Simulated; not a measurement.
# BeTe, a composed functional: a self-consistent calculation at fixed positions

Program: an electronic-structure code (development build), plane waves with its own PAW datasets. The cell matches entry 9008838 of the Crystallography Open Database, at 0.998 times its volume per atom.

## Input

Lengths are in Å, energies in eV and positions fractional. Keys for the starting density, mixing and convergence are left out.

```yaml
crystal:
  lattice:
    - [0.0, 2.767964, 2.767964]
    - [2.767964, 0.0, 2.767964]
    - [2.767964, 2.767964, 0.0]
  atoms:
    - { symbol: Be, position: [0.0, 0.0, 0.0] }
    - { symbol: Te, position: [0.25, 0.25, 0.25] }
kpoints:
  mp_grid: { grid: [3, 3, 3], shift: [0, 0, 0] }
magnetization:
  spin_polarized: false
scf:
  occupations: { method: fermi_dirac, width: 0.0865 }
hamiltonian:
  pseudopotentials: { kind: paw }
  xc:
    exchange: pbe
    correlation: pbe
    exx: { coeff: 0.167, omega: 0.21 }
basis:
  ecutwfc: 420
```

## Result

The hybrid ran on the mesh above. Its free energy and density were then corrected to a 6×6×6 mesh, by adding the change that a PBE run showed between the two meshes.

- Free energy: -7076.5788 eV per cell, -3538.2894 eV per atom (its zero depends on the PAW datasets)
- Valence electrons: 18
- k-points at the start of the run: 4
- Spin: not polarised

Electrons near each atom are the smooth valence density's integral over a sphere (radii in Å: Be 1.31, Te 1.40). The spheres may overlap, only waves up to 11 Å⁻¹ are summed, and the values aren't ionic charges.

| Atom | Electrons |
|---|---|
| Be 1 | 2.05 |
| Te 2 | 14.35 |

Long-wave Fourier components of the smooth valence density, as its integral over the cell times exp(-iG·r), in electrons:

| h k l | d, Å | Re | Im |
|---|---|---|---|
| 0 0 1 | 3.196 | 0.67 | -9.95 |
| 0 1 0 | 3.196 | 0.67 | -9.95 |
| 1 0 0 | 3.196 | 0.67 | -9.95 |
| 1 1 1 | 3.196 | 0.67 | 9.95 |
| 0 1 1 | 2.768 | -8.31 | 0.00 |
| 1 0 1 | 2.768 | -8.31 | 0.00 |
| 1 1 0 | 2.768 | -8.31 | 0.00 |
| 0 1 -1 | 1.957 | 5.81 | 0.00 |
| 1 0 -1 | 1.957 | 5.81 | 0.00 |
| 1 1 2 | 1.957 | 5.81 | 0.00 |
| 1 2 1 | 1.957 | 5.81 | 0.00 |
| 1 -1 0 | 1.957 | 5.81 | 0.00 |
| 2 1 1 | 1.957 | 5.81 | 0.00 |
| 1 1 -1 | 1.669 | -0.11 | -4.52 |

This state isn't known to be the ground state.
